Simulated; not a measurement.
# Hf2Te2Ge2, PBE: a self-consistent calculation at fixed positions

Program: an electronic-structure code (development build), plane waves with its own PAW datasets. The cell is disordered. It was generated, and needn't be a real material.

## Input

Lengths are in Å, energies in eV and positions fractional. Keys for the starting density, mixing and convergence are left out.

```yaml
crystal:
  lattice:
    - [5.436044, 0.536395, -0.194526]
    - [-0.831704, 5.308153, 0.045033]
    - [0.906446, 0.306763, 4.719628]
  atoms:
    - { symbol: Hf, position: [0.954523, 0.913463, 0.292998] }
    - { symbol: Hf, position: [0.291157, 0.406945, 0.012683] }
    - { symbol: Te, position: [0.946897, 0.402392, 0.580732] }
    - { symbol: Te, position: [0.546149, 0.924244, 0.938327] }
    - { symbol: Ge, position: [0.445047, 0.691881, 0.478024] }
    - { symbol: Ge, position: [0.515976, 0.200329, 0.471737] }
kpoints:
  mp_grid: { grid: [4, 4, 4], shift: [0.0, 0.5, 0.5] }
magnetization:
  spin_polarized: false
scf:
  occupations: { method: fermi_dirac }
  lower_state_search: "off"
hamiltonian:
  pseudopotentials: { kind: paw }
  xc: pbe
basis:
  ecutwfc: 420
```

## Result

- Free energy: -53991.1513 eV per cell, -8998.5252 eV per atom (its zero depends on the PAW datasets)
- Energy extrapolated to zero smearing: -53991.0647 eV per cell
- Valence electrons: 112
- k-points at the start of the run: 32
- Spin: not polarised

Electrons near each atom are the smooth valence density's integral over a sphere (radii in Å: Hf 1.40, Te 1.40, Ge 1.40). The spheres may overlap, only waves up to 11 Å⁻¹ are summed, and the values aren't ionic charges.

| Atom | Electrons |
|---|---|
| Hf 1 | 23.80 |
| Hf 2 | 23.89 |
| Te 3 | 14.18 |
| Te 4 | 14.22 |
| Ge 5 | 13.08 |
| Ge 6 | 13.11 |

Long-wave Fourier components of the smooth valence density, as its integral over the cell times exp(-iG·r), in electrons:

| h k l | d, Å | Re | Im |
|---|---|---|---|
| 1 0 0 | 5.385 | -8.03 | -10.2 |
| 0 1 0 | 5.357 | 0.78 | -2.57 |
| 0 0 1 | 4.748 | -6.90 | -15.4 |
| 1 -1 0 | 3.927 | 11.1 | 20.2 |
| 1 0 1 | 3.886 | -8.02 | -32.0 |
| 1 1 0 | 3.681 | -5.53 | 24.2 |
| 0 1 1 | 3.648 | 6.25 | -18.6 |
| 0 1 -1 | 3.465 | -12.6 | 11.9 |
| 1 0 -1 | 3.307 | -7.87 | -4.44 |
| 1 -1 1 | 3.152 | 6.59 | -8.15 |
| 1 1 1 | 3.139 | 2.08 | -1.56 |
| 1 -1 -1 | 2.914 | 20.5 | 38.2 |
| 1 1 -1 | 2.723 | -32.8 | 30.9 |
| 2 0 0 | 2.693 | 28.9 | 21.2 |

This state isn't known to be the ground state.
